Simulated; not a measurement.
# As4KBrO6, a composed functional: a self-consistent calculation at fixed positions

Program: an electronic-structure code (development build), plane waves with its own PAW datasets. The cell is a known structure type with other elements put in, at an estimated volume, with no exact symmetry. It was generated, and needn't be a real material.

## Input

Lengths are in Å, energies in eV and positions fractional. Keys for the starting density, mixing and convergence are left out.

```yaml
crystal:
  lattice:
    - [5.2955042, 0.01351329, 0.05504904]
    - [-2.63604919, 4.50489385, 0.02213056]
    - [0.09321024, 0.09708425, 8.95000543]
  atoms:
    - { symbol: As, position: [0.314395, 0.683623, 0.279492] }
    - { symbol: As, position: [0.656578, 0.331978, 0.293063] }
    - { symbol: As, position: [0.31045, 0.639133, 0.70017] }
    - { symbol: As, position: [0.648552, 0.378948, 0.715219] }
    - { symbol: K, position: [0.967531, 0.961261, 0.976949] }
    - { symbol: Br, position: [0.997865, 0.016814, 0.508309] }
    - { symbol: O, position: [0.513199, 0.482071, 0.184294] }
    - { symbol: O, position: [0.975167, 0.502383, 0.191271] }
    - { symbol: O, position: [0.468776, 0.986405, 0.190252] }
    - { symbol: O, position: [0.511347, 0.506962, 0.804828] }
    - { symbol: O, position: [0.509952, 0.039462, 0.808119] }
    - { symbol: O, position: [0.997066, 0.476628, 0.803503] }
kpoints:
  mp_grid: { grid: [4, 4, 2], shift: [0.0, 0.5, 0.5] }
magnetization:
  spin_polarized: false
scf:
  occupations: { method: fermi_dirac }
  lower_state_search: "off"
hamiltonian:
  pseudopotentials: { kind: paw }
  xc: { exchange: r2scan, correlation: pbe }
basis:
  ecutwfc: 500
```

## Result

- Free energy: -27199.5315 eV per cell, -2266.6276 eV per atom (its zero depends on the PAW datasets)
- Energy extrapolated to zero smearing: -27199.5315 eV per cell
- Valence electrons: 112
- k-points at the start of the run: 16
- Spin: not polarised

Electrons near each atom are the smooth valence density's integral over a sphere (radii in Å: As 1.40, K 1.40, Br 1.40, O 0.95). The spheres may overlap, only waves up to 11 Å⁻¹ are summed, and the values aren't ionic charges.

| Atom | Electrons |
|---|---|
| As 1 | 15.67 |
| As 2 | 15.75 |
| As 3 | 14.95 |
| As 4 | 16.75 |
| K 5 | 7.79 |
| Br 6 | 6.09 |
| O 7 | 5.88 |
| O 8 | 5.95 |
| O 9 | 6.06 |
| O 10 | 6.32 |
| O 11 | 5.79 |
| O 12 | 5.91 |

Long-wave Fourier components of the smooth valence density, as its integral over the cell times exp(-iG·r), in electrons:

| h k l | d, Å | Re | Im |
|---|---|---|---|
| 0 0 1 | 8.947 | 0.38 | 1.50 |
| 1 0 0 | 4.576 | -22.5 | 0.00 |
| 1 -1 0 | 4.557 | -20.1 | -6.05 |
| 0 1 0 | 4.511 | -26.8 | 0.52 |
| 0 0 2 | 4.473 | -54.0 | -1.06 |
| 1 0 1 | 4.123 | 2.35 | 3.07 |
| 1 -1 1 | 4.072 | 1.41 | 6.00 |
| 0 1 1 | 4.064 | 6.18 | -3.09 |
| 1 -1 -1 | 4.049 | 5.22 | -8.61 |
| 1 0 -1 | 4.027 | 4.05 | 1.36 |
| 0 1 -1 | 3.993 | 3.13 | 5.14 |
| 1 0 2 | 3.246 | 28.6 | 3.99 |
| 0 1 2 | 3.212 | 38.7 | 5.80 |
| 1 -1 2 | 3.203 | 32.5 | 4.14 |

This state isn't known to be the ground state.
